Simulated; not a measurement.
# B4V3, LDA: a self-consistent calculation at fixed positions

Program: an electronic-structure code (development build), plane waves with its own PAW datasets. The cell is disordered. It was generated, and needn't be a real material.

## Input

Lengths are in Å, energies in eV and positions fractional. Keys for the starting density, mixing and convergence are left out.

```yaml
crystal:
  lattice:
    - [4.540454, -0.822376, -0.708136]
    - [-0.221403, 3.534257, -0.078716]
    - [-0.615011, 0.269025, 4.241803]
  atoms:
    - { symbol: B, position: [0.665137, 0.606726, 0.52281] }
    - { symbol: B, position: [0.303806, 0.312631, 0.514555] }
    - { symbol: V, position: [0.976834, 0.818664, 0.262408] }
    - { symbol: V, position: [0.578691, 0.187129, 0.12454] }
    - { symbol: V, position: [0.188489, 0.560859, 0.880633] }
    - { symbol: B, position: [0.750257, 0.202246, 0.715013] }
    - { symbol: B, position: [0.429755, 0.896316, 0.515802] }
kpoints:
  mp_grid: { grid: [4, 5, 5], shift: [0.0, 0.5, 0.5] }
magnetization:
  spin_polarized: false
scf:
  occupations: { method: fermi_dirac, width: 0.011 }
  lower_state_search: "off"
hamiltonian:
  pseudopotentials: { kind: paw }
  xc: lda
basis:
  ecutwfc: 420
```

## Result

- Free energy: -9177.4492 eV per cell, -1311.0642 eV per atom (its zero depends on the PAW datasets)
- Energy extrapolated to zero smearing: -9177.4482 eV per cell
- Valence electrons: 51
- k-points at the start of the run: 51
- Spin: not polarised

Electrons near each atom are the smooth valence density's integral over a sphere (radii in Å: B 1.15, V 1.40). The spheres may overlap, only waves up to 11 Å⁻¹ are summed, and the values aren't ionic charges.

| Atom | Electrons |
|---|---|
| B 1 | 3.47 |
| B 2 | 3.26 |
| V 3 | 12.86 |
| V 4 | 12.86 |
| V 5 | 12.70 |
| B 6 | 3.33 |
| B 7 | 3.72 |

Long-wave Fourier components of the smooth valence density, as the integral over the cell of the density times exp(-iG·r), in electrons:

| h k l | d, Å | Re | Im |
|---|---|---|---|
| 1 0 0 | 4.335 | 1.44 | -2.17 |
| 0 0 1 | 4.096 | 7.38 | -7.71 |
| 1 0 -1 | 3.550 | -9.70 | -1.46 |
| 0 1 0 | 3.444 | -1.24 | 2.20 |
| 1 -1 0 | 3.059 | -7.92 | -6.16 |
| 1 -1 -1 | 2.710 | 4.71 | 5.84 |
| 0 1 -1 | 2.665 | -4.07 | 6.22 |
| 1 0 1 | 2.614 | 6.02 | -3.26 |
| 0 1 1 | 2.607 | -1.95 | -13.3 |
| 1 1 0 | 2.438 | 2.23 | 19.8 |
| 1 1 -1 | 2.287 | -5.09 | 11.7 |
| 1 -1 1 | 2.254 | -19.5 | -2.68 |
| 2 0 -1 | 2.206 | -1.81 | 4.84 |
| 2 0 0 | 2.167 | 3.81 | -7.52 |

This state isn't known to be the ground state.
